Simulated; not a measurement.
# P12Ba4, a composed functional: a self-consistent calculation at fixed positions

Program: an electronic-structure code (development build), plane waves with its own PAW datasets. The cell is a known structure type with other elements put in, then strained and with its atoms displaced. It was generated, and needn't be a real material.

## Input

Lengths are in Å, energies in eV and positions fractional. Keys for the starting density, mixing and convergence are left out.

```yaml
crystal:
  lattice:
    - [6.615845, 0.061352, 0.0603]
    - [0.057901, 6.51965, -0.029925]
    - [0.016918, -0.046089, 9.710503]
  atoms:
    - { symbol: P, position: [0.671325, 0.272137, 0.112326] }
    - { symbol: P, position: [0.290984, 0.733818, 0.901251] }
    - { symbol: P, position: [0.854924, 0.217127, 0.728292] }
    - { symbol: P, position: [0.138651, 0.747739, 0.25573] }
    - { symbol: Ba, position: [0.046089, 0.270994, 0.374235] }
    - { symbol: Ba, position: [0.974588, 0.762416, 0.611434] }
    - { symbol: Ba, position: [0.186492, 0.259987, 0.995271] }
    - { symbol: Ba, position: [0.786686, 0.727248, 0.992206] }
    - { symbol: P, position: [0.411994, 0.988393, 0.564849] }
    - { symbol: P, position: [0.612141, 0.505805, 0.410804] }
    - { symbol: P, position: [0.591512, 0.9934, 0.426182] }
    - { symbol: P, position: [0.404933, 0.529601, 0.579681] }
    - { symbol: P, position: [0.490705, 0.215454, 0.299981] }
    - { symbol: P, position: [0.49761, 0.702318, 0.699466] }
    - { symbol: P, position: [0.483416, 0.235353, 0.705001] }
    - { symbol: P, position: [0.509236, 0.736473, 0.280382] }
kpoints:
  mp_grid: { grid: [3, 3, 2], shift: [0.0, 0.0, 0.0] }
magnetization:
  spin_polarized: false
scf:
  occupations: { method: fermi_dirac }
  lower_state_search: "off"
hamiltonian:
  pseudopotentials: { kind: paw }
  xc: { exchange: r2scan, correlation: pbesol }
basis:
  ecutwfc: 500
```

## Result

- Free energy: -33043.2407 eV per cell, -2065.2025 eV per atom (its zero depends on the PAW datasets)
- Energy extrapolated to zero smearing: -33043.2105 eV per cell
- Valence electrons: 100
- k-points at the start of the run: 10
- Spin: not polarised

Electrons near each atom are the smooth valence density's integral over a sphere (radii in Å: P 1.39, Ba 1.40). The spheres may overlap, only waves up to 11 Å⁻¹ are summed, and the values aren't ionic charges.

| Atom | Electrons |
|---|---|
| P 1 | 4.47 |
| P 2 | 4.32 |
| P 3 | 4.25 |
| P 4 | 4.25 |
| Ba 5 | 7.36 |
| Ba 6 | 7.36 |
| Ba 7 | 7.31 |
| Ba 8 | 7.32 |
| P 9 | 5.44 |
| P 10 | 5.01 |
| P 11 | 5.65 |
| P 12 | 5.58 |
| P 13 | 5.03 |
| P 14 | 5.35 |
| P 15 | 4.58 |
| P 16 | 4.74 |

Long-wave Fourier components of the smooth valence density, as its integral over the cell times exp(-iG·r), in electrons:

| h k l | d, Å | Re | Im |
|---|---|---|---|
| 0 0 1 | 9.710 | -9.77 | -0.78 |
| 1 0 0 | 6.615 | -7.47 | -0.90 |
| 0 1 0 | 6.519 | -2.38 | 1.38 |
| 1 0 1 | 5.495 | 6.70 | 0.65 |
| 1 0 -1 | 5.439 | 5.65 | -0.48 |
| 0 1 -1 | 5.436 | 4.01 | -1.44 |
| 0 1 1 | 5.388 | -8.56 | 0.07 |
| 0 0 2 | 4.855 | 4.48 | 0.09 |
| 1 1 0 | 4.686 | -2.81 | -0.69 |
| 1 -1 0 | 4.601 | 2.65 | 0.80 |
| 1 1 1 | 4.222 | -7.20 | 1.80 |
| 1 1 -1 | 4.219 | -0.79 | -3.32 |
| 1 -1 1 | 4.181 | 5.56 | 1.27 |
| 1 -1 -1 | 4.135 | 4.26 | -1.90 |

This state isn't known to be the ground state.
